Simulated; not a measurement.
# MoCl6, PBE: a self-consistent calculation at fixed positions

Program: an electronic-structure code (development build), plane waves with its own PAW datasets. The cell is disordered. It was generated, and needn't be a real material.

## Input

Lengths are in Å, energies in eV and positions fractional. Keys for the starting density, mixing and convergence are left out.

```yaml
crystal:
  lattice:
    - [5.913601, -0.788405, -0.238558]
    - [-0.058881, 6.827295, 0.986606]
    - [-0.626144, 0.810697, 4.915216]
  atoms:
    - { symbol: Mo, position: [0.546883, 0.980751, 0.931305] }
    - { symbol: Cl, position: [0.700518, 0.604291, 0.495814] }
    - { symbol: Cl, position: [0.256544, 0.745534, 0.467278] }
    - { symbol: Cl, position: [0.008815, 0.779789, 0.89996] }
    - { symbol: Cl, position: [0.067028, 0.354477, 0.810206] }
    - { symbol: Cl, position: [0.43305, 0.281459, 0.284058] }
    - { symbol: Cl, position: [0.959748, 0.14042, 0.377109] }
kpoints:
  mp_grid: { grid: [3, 3, 4], shift: [0.0, 0.5, 0.5] }
magnetization:
  spin_polarized: false
scf:
  occupations: { method: fermi_dirac }
  lower_state_search: "off"
hamiltonian:
  pseudopotentials: { kind: paw }
  xc: pbe
basis:
  ecutwfc: 420
```

## Result

- Free energy: -11425.7384 eV per cell, -1632.2483 eV per atom (its zero depends on the PAW datasets)
- Energy extrapolated to zero smearing: -11425.4640 eV per cell
- Valence electrons: 56
- k-points at the start of the run: 18
- Spin: not polarised

Electrons near each atom are the smooth valence density's integral over a sphere (radii in Å: Mo 1.40, Cl 1.28). The spheres may overlap, only waves up to 11 Å⁻¹ are summed, and the values aren't ionic charges.

| Atom | Electrons |
|---|---|
| Mo 1 | 11.74 |
| Cl 2 | 5.93 |
| Cl 3 | 5.95 |
| Cl 4 | 5.95 |
| Cl 5 | 5.93 |
| Cl 6 | 5.95 |
| Cl 7 | 5.94 |

Long-wave Fourier components of the smooth valence density, as its integral over the cell times exp(-iG·r), in electrons:

| h k l | d, Å | Re | Im |
|---|---|---|---|
| 0 1 0 | 6.549 | 6.83 | 1.70 |
| 1 0 0 | 5.842 | -1.43 | -0.56 |
| 0 0 1 | 4.735 | 0.31 | 2.17 |
| 1 -1 0 | 4.582 | -5.58 | 1.90 |
| 0 1 1 | 4.484 | 4.53 | 0.15 |
| 1 1 0 | 4.166 | -6.55 | 1.29 |
| 1 0 -1 | 3.979 | -2.49 | -2.72 |
| 1 -1 -1 | 3.975 | -5.14 | 8.83 |
| 1 0 1 | 3.437 | -4.22 | 4.58 |
| 0 1 -1 | 3.408 | 13.8 | -1.08 |
| 0 2 0 | 3.274 | -3.67 | 0.93 |
| 1 1 1 | 3.248 | -11.3 | 0.12 |
| 0 2 1 | 3.139 | 1.60 | 14.9 |
| 1 1 -1 | 3.020 | -12.1 | 14.6 |

This state isn't known to be the ground state.
